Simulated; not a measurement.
# O8TaRb3, PBEsol with spin-orbit coupling: a self-consistent calculation at fixed positions

Program: an electronic-structure code (development build), plane waves with its own PAW datasets. The cell matches entry 1539332 of the Crystallography Open Database, at 1.034 times its volume per atom.

## Input

Lengths are in Å, energies in eV and positions fractional. Keys for the starting density, mixing and convergence are left out.

```yaml
crystal:
  lattice:
    - [-3.569181, 3.569181, 4.079786]
    - [3.569181, -3.569181, 4.079786]
    - [3.569181, 3.569181, -4.079786]
  atoms:
    - { symbol: O, position: [0.339, 0.339, 0.272] }
    - { symbol: O, position: [0.661, 0.933, 0.0] }
    - { symbol: O, position: [0.067, 0.067, 0.728] }
    - { symbol: O, position: [0.933, 0.661, 0.0] }
    - { symbol: Ta, position: [0.0, 0.0, 0.0] }
    - { symbol: Rb, position: [0.5, 0.5, 0.0] }
    - { symbol: O, position: [0.272, 0.272, 0.428] }
    - { symbol: O, position: [0.728, 0.156, 0.0] }
    - { symbol: O, position: [0.844, 0.844, 0.572] }
    - { symbol: O, position: [0.156, 0.728, 0.0] }
    - { symbol: Rb, position: [0.75, 0.25, 0.5] }
    - { symbol: Rb, position: [0.25, 0.75, 0.5] }
kpoints:
  mp_grid: { grid: [4, 4, 4], shift: [0.5, 0.5, 0.5] }
magnetization:
  noncollinear: true
  spin_orbit: true
scf:
  occupations: { method: fermi_dirac, width: 0.0531 }
hamiltonian:
  pseudopotentials: { kind: paw_fr }
  xc: pbesol
basis:
  ecutwfc: 420
```

## Result

- Free energy: -23963.2413 eV per cell, -1996.9368 eV per atom (its zero depends on the PAW datasets)
- Energy extrapolated to zero smearing: -23963.2413 eV per cell
- Valence electrons: 88
- k-points at the start of the run: 11
- Spin: spinor wavefunctions, with every site's spin moment under 0.01 μB

Electrons near each atom are the smooth valence density's integral over a sphere (radii in Å: O 0.95, Ta 1.40, Rb 1.40). The spheres may overlap, only waves up to 11 Å⁻¹ are summed, and the values aren't ionic charges.

| Atom | Electrons |
|---|---|
| O 1 | 5.72 |
| O 2 | 5.72 |
| O 3 | 5.72 |
| O 4 | 5.72 |
| Ta 5 | 11.16 |
| Rb 6 | 7.48 |
| O 7 | 5.69 |
| O 8 | 5.69 |
| O 9 | 5.69 |
| O 10 | 5.69 |
| Rb 11 | 7.49 |
| Rb 12 | 7.49 |

Long-wave Fourier components of the smooth valence density, as its integral over the cell times exp(-iG·r), in electrons:

| h k l | d, Å | Re | Im |
|---|---|---|---|
| 0 1 0 | 5.373 | 11.9 | 0.00 |
| 0 1 -1 | 5.373 | 11.9 | 0.00 |
| 1 0 0 | 5.373 | 11.9 | 0.00 |
| 1 0 -1 | 5.373 | 11.9 | 0.00 |
| 0 0 1 | 5.048 | 13.5 | 0.00 |
| 1 -1 0 | 5.048 | 13.5 | 0.00 |
| 1 1 -1 | 4.080 | 0.95 | 0.00 |
| 1 -1 1 | 3.569 | 2.87 | 0.00 |
| 1 -1 -1 | 3.569 | 2.87 | 0.00 |
| 0 2 -1 | 3.173 | 14.3 | -17.0 |
| 1 1 0 | 3.173 | 14.3 | 17.0 |
| 1 1 -2 | 3.173 | 14.3 | 17.0 |
| 2 0 -1 | 3.173 | 14.3 | -17.0 |
| 0 1 1 | 2.973 | -1.43 | 14.9 |

This state isn't known to be the ground state.
